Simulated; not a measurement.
# In4As4Ca2, r2SCAN: a self-consistent calculation at fixed positions

Program: an electronic-structure code (development build), plane waves with its own PAW datasets. The cell is strained, with displaced atoms. It was generated, and needn't be a real material.

## Input

Lengths are in Å, energies in eV and positions fractional. Keys for the starting density, mixing and convergence are left out.

```yaml
crystal:
  lattice:
    - [4.207576, -0.004519, -0.019338]
    - [-2.107702, 3.647969, 0.006772]
    - [-0.082633, -0.014294, 18.006762]
  atoms:
    - { symbol: In, position: [0.345162, 0.663679, 0.16853] }
    - { symbol: In, position: [0.678984, 0.328207, 0.66949] }
    - { symbol: In, position: [0.335569, 0.669918, 0.325868] }
    - { symbol: In, position: [0.651065, 0.321299, 0.827006] }
    - { symbol: As, position: [0.34287, 0.686032, 0.604562] }
    - { symbol: As, position: [0.677271, 0.33093, 0.103312] }
    - { symbol: As, position: [0.334429, 0.666166, 0.896478] }
    - { symbol: As, position: [0.664542, 0.330061, 0.394898] }
    - { symbol: Ca, position: [0.004546, 0.999836, 0.998909] }
    - { symbol: Ca, position: [0.99372, 0.998905, 0.497664] }
kpoints:
  mp_grid: { grid: [5, 5, 1], shift: [0.5, 0.0, 0.5] }
magnetization:
  spin_polarized: false
scf:
  occupations: { method: fermi_dirac }
  lower_state_search: "off"
hamiltonian:
  pseudopotentials: { kind: paw }
  xc: r2scan
basis:
  ecutwfc: 500
```

## Result

- Free energy: -45556.7145 eV per cell, -4555.6715 eV per atom (its zero depends on the PAW datasets)
- Energy extrapolated to zero smearing: -45556.7144 eV per cell
- Valence electrons: 132
- k-points at the start of the run: 13
- Spin: not polarised

Electrons near each atom are the smooth valence density's integral over a sphere (radii in Å: In 1.40, As 1.40, Ca 1.40). The spheres may overlap, only waves up to 11 Å⁻¹ are summed, and the values aren't ionic charges.

| Atom | Electrons |
|---|---|
| In 1 | 11.45 |
| In 2 | 11.45 |
| In 3 | 11.42 |
| In 4 | 11.42 |
| As 5 | 14.18 |
| As 6 | 14.19 |
| As 7 | 14.17 |
| As 8 | 14.17 |
| Ca 9 | 8.38 |
| Ca 10 | 8.37 |

Long-wave Fourier components of the smooth valence density, as its integral over the cell times exp(-iG·r), in electrons:

| h k l | d, Å | Re | Im |
|---|---|---|---|
| 0 0 1 | 18.006 | 0.31 | -0.10 |
| 0 0 2 | 9.003 | 6.52 | -0.32 |
| 0 0 3 | 6.002 | 0.63 | -0.12 |
| 0 0 4 | 4.502 | -43.8 | -0.44 |
| 1 -1 0 | 3.648 | -28.9 | 1.01 |
| 0 1 0 | 3.646 | -25.2 | 0.03 |
| 1 0 0 | 3.641 | -28.4 | 1.02 |
| 0 0 5 | 3.601 | -0.55 | -0.20 |
| 1 -1 -1 | 3.580 | -2.41 | 1.51 |
| 1 0 -1 | 3.575 | 2.34 | -0.61 |
| 0 1 -1 | 3.574 | -3.69 | -1.51 |
| 0 1 1 | 3.572 | 1.42 | 0.86 |
| 1 -1 1 | 3.570 | 3.81 | -0.39 |
| 1 0 1 | 3.563 | -2.14 | -1.20 |

This state isn't known to be the ground state.
